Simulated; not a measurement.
# Sn8Ag4, PBE with spin-orbit coupling: a self-consistent calculation at fixed positions

Program: an electronic-structure code (development build), plane waves with its own PAW datasets. The cell is a known structure type with other elements put in, then strained and with its atoms displaced. It was generated, and needn't be a real material.

## Input

Lengths are in Å, energies in eV and positions fractional. Keys for the starting density, mixing and convergence are left out.

```yaml
crystal:
  lattice:
    - [-5.629654, 0.014701, -0.002541]
    - [2.81926, 0.007355, 9.85826]
    - [2.801644, 5.043512, 0.00883]
  atoms:
    - { symbol: Sn, position: [0.540194, 0.080424, 0.230305] }
    - { symbol: Sn, position: [0.729903, 0.407113, 0.293335] }
    - { symbol: Sn, position: [0.463539, 0.912867, 0.743131] }
    - { symbol: Sn, position: [0.354812, 0.596612, 0.78812] }
    - { symbol: Ag, position: [0.060902, 0.970248, 0.302879] }
    - { symbol: Ag, position: [0.198515, 0.519508, 0.200399] }
    - { symbol: Ag, position: [0.035922, 0.009045, 0.80791] }
    - { symbol: Ag, position: [0.751609, 0.496118, 0.786106] }
    - { symbol: Sn, position: [0.323736, 0.266952, 0.62169] }
    - { symbol: Sn, position: [0.965726, 0.285368, 0.876332] }
    - { symbol: Sn, position: [0.696957, 0.751287, 0.412039] }
    - { symbol: Sn, position: [0.989075, 0.75684, 0.090631] }
kpoints:
  mp_grid: { grid: [4, 2, 4], shift: [0.0, 0.5, 0.0] }
magnetization:
  noncollinear: true
  spin_orbit: true
scf:
  occupations: { method: methfessel_paxton, width: 0.0671 }
hamiltonian:
  pseudopotentials: { kind: paw_fr }
  xc: pbe
basis:
  ecutwfc: 420
```

## Result

- Free energy: -78580.0580 eV per cell, -6548.3382 eV per atom (its zero depends on the PAW datasets)
- Energy extrapolated to zero smearing: -78580.0583 eV per cell
- Valence electrons: 188
- k-points at the start of the run: 16
- Spin: spinor wavefunctions, with every site's spin moment under 0.01 μB

Electrons near each atom are the smooth valence density's integral over a sphere (radii in Å: Sn 1.40, Ag 1.40). The spheres may overlap, only waves up to 11 Å⁻¹ are summed, and the values aren't ionic charges.

| Atom | Electrons |
|---|---|
| Sn 1 | 12.16 |
| Sn 2 | 12.15 |
| Sn 3 | 12.21 |
| Sn 4 | 12.20 |
| Ag 5 | 18.28 |
| Ag 6 | 18.22 |
| Ag 7 | 18.13 |
| Ag 8 | 18.33 |
| Sn 9 | 12.16 |
| Sn 10 | 12.23 |
| Sn 11 | 12.16 |
| Sn 12 | 12.31 |

Long-wave Fourier components of the smooth valence density, as its integral over the cell times exp(-iG·r), in electrons:

| h k l | d, Å | Re | Im |
|---|---|---|---|
| 0 1 0 | 9.857 | -2.87 | 5.24 |
| 0 0 1 | 5.051 | 9.48 | 4.06 |
| 0 2 0 | 4.928 | 38.9 | 9.43 |
| 1 0 0 | 4.782 | 19.4 | -2.62 |
| 1 -1 0 | 4.781 | 13.6 | -12.1 |
| 1 -1 -1 | 4.764 | -8.03 | -6.14 |
| 1 0 -1 | 4.759 | 20.8 | 4.98 |
| 0 1 1 | 4.500 | 2.29 | -1.70 |
| 0 1 -1 | 4.490 | -16.7 | 4.71 |
| 1 1 0 | 3.944 | 9.57 | -9.80 |
| 1 -2 0 | 3.942 | 22.7 | -19.5 |
| 1 -2 -1 | 3.936 | 27.9 | -1.02 |
| 1 1 -1 | 3.927 | -26.6 | -0.31 |
| 0 2 1 | 3.533 | 8.33 | -8.69 |

This state isn't known to be the ground state.
